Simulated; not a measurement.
# B4Lu2, HSE06: a self-consistent calculation at fixed positions

Program: an electronic-structure code (development build), plane waves with its own PAW datasets. The cell is strained, with displaced atoms. It was generated, and needn't be a real material.

## Input

Lengths are in Å, energies in eV and positions fractional. Keys for the starting density, mixing and convergence are left out.

```yaml
crystal:
  lattice:
    - [4.879985, 2.980142, -0.018793]
    - [-1.611187, 2.953339, 0.018287]
    - [-0.021179, 0.011894, 3.781945]
  atoms:
    - { symbol: B, position: [0.16648, 0.509623, 0.487499] }
    - { symbol: B, position: [0.662922, 0.985656, 0.506358] }
    - { symbol: B, position: [0.328738, 0.004546, 0.497503] }
    - { symbol: B, position: [0.839244, 0.492486, 0.519351] }
    - { symbol: Lu, position: [0.992932, 0.002569, 0.994903] }
    - { symbol: Lu, position: [0.499545, 0.512777, 0.016414] }
kpoints:
  mp_grid: { grid: [2, 4, 4], shift: [0, 0, 0] }
magnetization:
  spin_polarized: false
scf:
  occupations: { method: cold, width: 0.0368 }
hamiltonian:
  pseudopotentials: { kind: paw }
  xc: hse06
basis:
  ecutwfc: 420
```

## Result

The hybrid ran on the mesh above. Its free energy and density were then corrected to a 3×5×5 mesh, by adding the change that a PBE run showed between the two meshes.

- Free energy: -30092.1902 eV per cell, -5015.3650 eV per atom (its zero depends on the PAW datasets)
- Valence electrons: 62
- k-points at the start of the run: 20
- Spin: not polarised

Electrons near each atom are the smooth valence density's integral over a sphere (radii in Å: B 1.15, Lu 1.40). The spheres may overlap, only waves up to 11 Å⁻¹ are summed, and the values aren't ionic charges.

| Atom | Electrons |
|---|---|
| B 1 | 2.94 |
| B 2 | 2.90 |
| B 3 | 2.92 |
| B 4 | 2.92 |
| Lu 5 | 23.05 |
| Lu 6 | 23.03 |

Long-wave Fourier components of the smooth valence density, as the integral over the cell of the density times exp(-iG·r), in electrons:

| h k l | d, Å | Re | Im |
|---|---|---|---|
| 1 0 0 | 5.711 | 0.08 | 0.81 |
| 0 0 1 | 3.782 | 31.1 | -1.25 |
| 0 1 0 | 3.360 | 0.05 | 1.30 |
| 1 0 -1 | 3.163 | 0.40 | -1.61 |
| 1 0 1 | 3.143 | -0.36 | 3.23 |
| 1 1 0 | 2.960 | 31.2 | -0.90 |
| 2 0 0 | 2.856 | 30.7 | 1.56 |
| 1 -1 0 | 2.836 | 30.5 | 2.42 |
| 0 1 1 | 2.526 | 0.26 | 2.94 |
| 0 1 -1 | 2.498 | -0.03 | -1.14 |
| 1 1 1 | 2.338 | 30.6 | -1.73 |
| 1 1 -1 | 2.324 | 30.4 | 0.38 |
| 2 0 -1 | 2.287 | 30.0 | 2.38 |
| 1 -1 -1 | 2.283 | 29.6 | 3.04 |

This state isn't known to be the ground state.
